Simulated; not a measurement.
# V2O6Sr2, LDA: a self-consistent calculation at fixed positions

Program: an electronic-structure code (development build), plane waves with its own PAW datasets. The cell is a known structure type with other elements put in, at an estimated volume. It was generated, and needn't be a real material.

## Input

Lengths are in Å, energies in eV and positions fractional. Keys for the starting density, mixing and convergence are left out.

```yaml
crystal:
  lattice:
    - [0.0, 3.90371649, 3.90371649]
    - [3.90371649, 0.0, 3.90371649]
    - [3.90371649, 3.90371649, 0.0]
  symmetry: { detect: false, time_reversal: true }
  atoms:
    - { symbol: V, position: [0.0, 0.0, 0.0], spin: 1.0 }
    - { symbol: V, position: [0.5, 0.5, 0.5], spin: 1.0 }
    - { symbol: O, position: [0.75, 0.25, 0.25] }
    - { symbol: O, position: [0.25, 0.75, 0.75] }
    - { symbol: O, position: [0.25, 0.75, 0.25] }
    - { symbol: O, position: [0.75, 0.25, 0.75] }
    - { symbol: O, position: [0.25, 0.25, 0.75] }
    - { symbol: O, position: [0.75, 0.75, 0.25] }
    - { symbol: Sr, position: [0.25, 0.25, 0.25] }
    - { symbol: Sr, position: [0.75, 0.75, 0.75] }
kpoints:
  mp_grid: { grid: [4, 4, 4], shift: [0.0, 0.0, 0.0] }
magnetization:
  spin_polarized: true
scf:
  occupations: { method: fermi_dirac }
hamiltonian:
  pseudopotentials: { kind: paw }
  xc: lda
basis:
  ecutwfc: 420
```

## Result

- Free energy: -15954.7261 eV per cell, -1595.4726 eV per atom (its zero depends on the PAW datasets)
- Energy extrapolated to zero smearing: -15954.6721 eV per cell
- Valence electrons: 82
- k-points at the start of the run: 36
- Spin: collinear, with every site's spin moment under 0.01 μB

Electrons near each atom are the smooth valence density's integral over a sphere (radii in Å: V 1.40, O 0.95, Sr 1.40). The spheres may overlap, only waves up to 11 Å⁻¹ are summed, and the values aren't ionic charges.

| Atom | Electrons |
|---|---|
| V 1 | 13.24 |
| V 2 | 13.24 |
| O 3 | 5.67 |
| O 4 | 5.67 |
| O 5 | 5.67 |
| O 6 | 5.67 |
| O 7 | 5.67 |
| O 8 | 5.67 |
| Sr 9 | 8.06 |
| Sr 10 | 8.06 |

Long-wave Fourier components of the smooth valence density, as its integral over the cell times exp(-iG·r), in electrons:

| h k l | d, Å | Re | Im |
|---|---|---|---|
| 0 1 1 | 3.904 | 17.3 | 0.00 |
| 1 0 1 | 3.904 | 17.3 | 0.00 |
| 1 1 0 | 3.904 | 17.3 | 0.00 |
| 0 1 -1 | 2.760 | 15.2 | 0.00 |
| 1 0 -1 | 2.760 | 15.2 | 0.00 |
| 1 1 2 | 2.760 | 15.2 | 0.00 |
| 1 2 1 | 2.760 | 15.2 | 0.00 |
| 1 -1 0 | 2.760 | 15.2 | 0.00 |
| 2 1 1 | 2.760 | 15.2 | 0.00 |
| 0 0 2 | 2.254 | -14.1 | 0.00 |
| 0 2 0 | 2.254 | -14.1 | 0.00 |
| 2 0 0 | 2.254 | -14.1 | 0.00 |
| 2 2 2 | 2.254 | -14.1 | 0.00 |
| 0 2 2 | 1.952 | 32.6 | 0.00 |

This state isn't known to be the ground state.
